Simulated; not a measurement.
# Sr3Cl4Bi2O6, r2SCAN: a self-consistent calculation at fixed positions

Program: an electronic-structure code (development build), plane waves with its own PAW datasets. The cell is a stack of two films. It was generated, and needn't be a real material.

## Input

Lengths are in Å, energies in eV and positions fractional. Keys for the starting density, mixing and convergence are left out.

```yaml
crystal:
  lattice:
    - [5.264876, 0.007241, -0.01341]
    - [2.621819, -7.736318, 0.013803]
    - [-0.022096, -0.023042, 8.683774]
  atoms:
    - { symbol: Sr, position: [0.426098, 0.468781, 0.149369] }
    - { symbol: Sr, position: [0.685401, 0.947888, 0.344113] }
    - { symbol: Cl, position: [0.657127, 0.106089, 0.069416] }
    - { symbol: Cl, position: [0.874301, 0.565912, 0.275869] }
    - { symbol: Cl, position: [0.210369, 0.88764, 0.172774] }
    - { symbol: Cl, position: [0.547146, 0.286936, 0.428067] }
    - { symbol: Sr, position: [0.790822, 0.010908, 0.705848] }
    - { symbol: Bi, position: [0.028509, 0.462282, 0.65282] }
    - { symbol: Bi, position: [0.455109, 0.653877, 0.799616] }
    - { symbol: O, position: [0.377529, 0.380766, 0.783108] }
    - { symbol: O, position: [0.789011, 0.485406, 0.834675] }
    - { symbol: O, position: [0.999917, 0.240905, 0.603011] }
    - { symbol: O, position: [0.596157, 0.649957, 0.589619] }
    - { symbol: O, position: [0.083517, 0.772153, 0.708512] }
    - { symbol: O, position: [0.334537, 0.919897, 0.871103] }
kpoints:
  mp_grid: { grid: [4, 3, 2], shift: [0.5, 0.5, 0.5] }
magnetization:
  spin_polarized: false
scf:
  occupations: { method: fermi_dirac }
  lower_state_search: "off"
hamiltonian:
  pseudopotentials: { kind: paw }
  xc: r2scan
basis:
  ecutwfc: 500
```

## Result

- Free energy: -43237.1364 eV per cell, -2882.4758 eV per atom (its zero depends on the PAW datasets)
- Energy extrapolated to zero smearing: -43237.0823 eV per cell
- Valence electrons: 124
- k-points at the start of the run: 12
- Spin: not polarised

Electrons near each atom are the smooth valence density's integral over a sphere (radii in Å: Sr 1.40, Cl 1.28, Bi 1.40, O 0.95). The spheres may overlap, only waves up to 11 Å⁻¹ are summed, and the values aren't ionic charges.

| Atom | Electrons |
|---|---|
| Sr 1 | 7.95 |
| Sr 2 | 8.00 |
| Cl 3 | 6.26 |
| Cl 4 | 6.25 |
| Cl 5 | 6.20 |
| Cl 6 | 6.28 |
| Sr 7 | 8.13 |
| Bi 8 | 13.12 |
| Bi 9 | 13.38 |
| O 10 | 5.55 |
| O 11 | 5.83 |
| O 12 | 5.65 |
| O 13 | 5.65 |
| O 14 | 5.70 |
| O 15 | 5.42 |

Long-wave Fourier components of the smooth valence density, as its integral over the cell times exp(-iG·r), in electrons:

| h k l | d, Å | Re | Im |
|---|---|---|---|
| 0 0 1 | 8.684 | -6.55 | 27.6 |
| 0 1 0 | 7.740 | -16.7 | 7.61 |
| 0 1 1 | 5.793 | -1.37 | -9.06 |
| 0 1 -1 | 5.763 | 11.1 | 20.7 |
| 1 0 0 | 4.989 | -9.68 | 6.88 |
| 1 1 0 | 4.980 | 6.37 | 1.20 |
| 0 0 2 | 4.342 | -32.0 | -10.3 |
| 1 0 -1 | 4.338 | -19.2 | -16.7 |
| 1 1 -1 | 4.326 | -0.56 | -4.78 |
| 1 1 1 | 4.314 | 25.1 | 1.63 |
| 1 0 1 | 4.314 | -7.17 | -3.35 |
| 0 2 0 | 3.870 | 18.1 | 5.33 |
| 0 1 2 | 3.795 | 3.99 | -8.96 |
| 0 1 -2 | 3.778 | 15.3 | -20.2 |

This state isn't known to be the ground state.
